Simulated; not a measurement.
# GaSe, r2SCAN: a self-consistent calculation at fixed positions

Program: an electronic-structure code (development build), plane waves with its own PAW datasets. The cell is a known structure type with other elements put in, at an estimated volume. It was generated, and needn't be a real material.

## Input

Lengths are in Å, energies in eV and positions fractional. Keys for the starting density, mixing and convergence are left out.

```yaml
crystal:
  lattice:
    - [0.0, 2.811426, 2.811426]
    - [2.811426, 0.0, 2.811426]
    - [2.811426, 2.811426, 0.0]
  atoms:
    - { symbol: Ga, position: [0.5, 0.5, 0.5] }
    - { symbol: Se, position: [0.0, 0.0, 0.0] }
kpoints:
  mp_grid: { grid: [6, 6, 6], shift: [0.0, 0.0, 0.0] }
magnetization:
  spin_polarized: false
scf:
  occupations: { method: gaussian, width: 0.0206 }
  lower_state_search: "off"
hamiltonian:
  pseudopotentials: { kind: paw }
  xc: r2scan
basis:
  ecutwfc: 500
```

## Result

- Free energy: -9269.0602 eV per cell, -4634.5301 eV per atom (its zero depends on the PAW datasets)
- Energy extrapolated to zero smearing: -9269.0597 eV per cell
- Valence electrons: 29
- k-points at the start of the run: 16
- Spin: not polarised

Electrons near each atom are the smooth valence density's integral over a sphere (radii in Å: Ga 1.40, Se 1.40). The spheres may overlap, only waves up to 11 Å⁻¹ are summed, and the values aren't ionic charges.

| Atom | Electrons |
|---|---|
| Ga 1 | 11.63 |
| Se 2 | 14.94 |

Long-wave Fourier components of the smooth valence density, as the integral over the cell of the density times exp(-iG·r), in electrons:

| h k l | d, Å | Re | Im |
|---|---|---|---|
| 0 0 1 | 3.246 | 2.04 | 0.00 |
| 0 1 0 | 3.246 | 2.04 | 0.00 |
| 1 0 0 | 3.246 | 2.04 | 0.00 |
| 1 1 1 | 3.246 | 2.04 | 0.00 |
| 0 1 1 | 2.811 | 19.1 | 0.00 |
| 1 0 1 | 2.811 | 19.1 | 0.00 |
| 1 1 0 | 2.811 | 19.1 | 0.00 |
| 1 2 1 | 1.988 | 14.6 | 0.00 |
| 2 1 1 | 1.988 | 14.6 | 0.00 |
| 0 1 -1 | 1.988 | 14.6 | 0.00 |
| 1 0 -1 | 1.988 | 14.6 | 0.00 |
| 1 1 2 | 1.988 | 14.6 | 0.00 |
| 1 -1 0 | 1.988 | 14.6 | 0.00 |
| 0 1 2 | 1.695 | 0.40 | 0.00 |

This state isn't known to be the ground state.
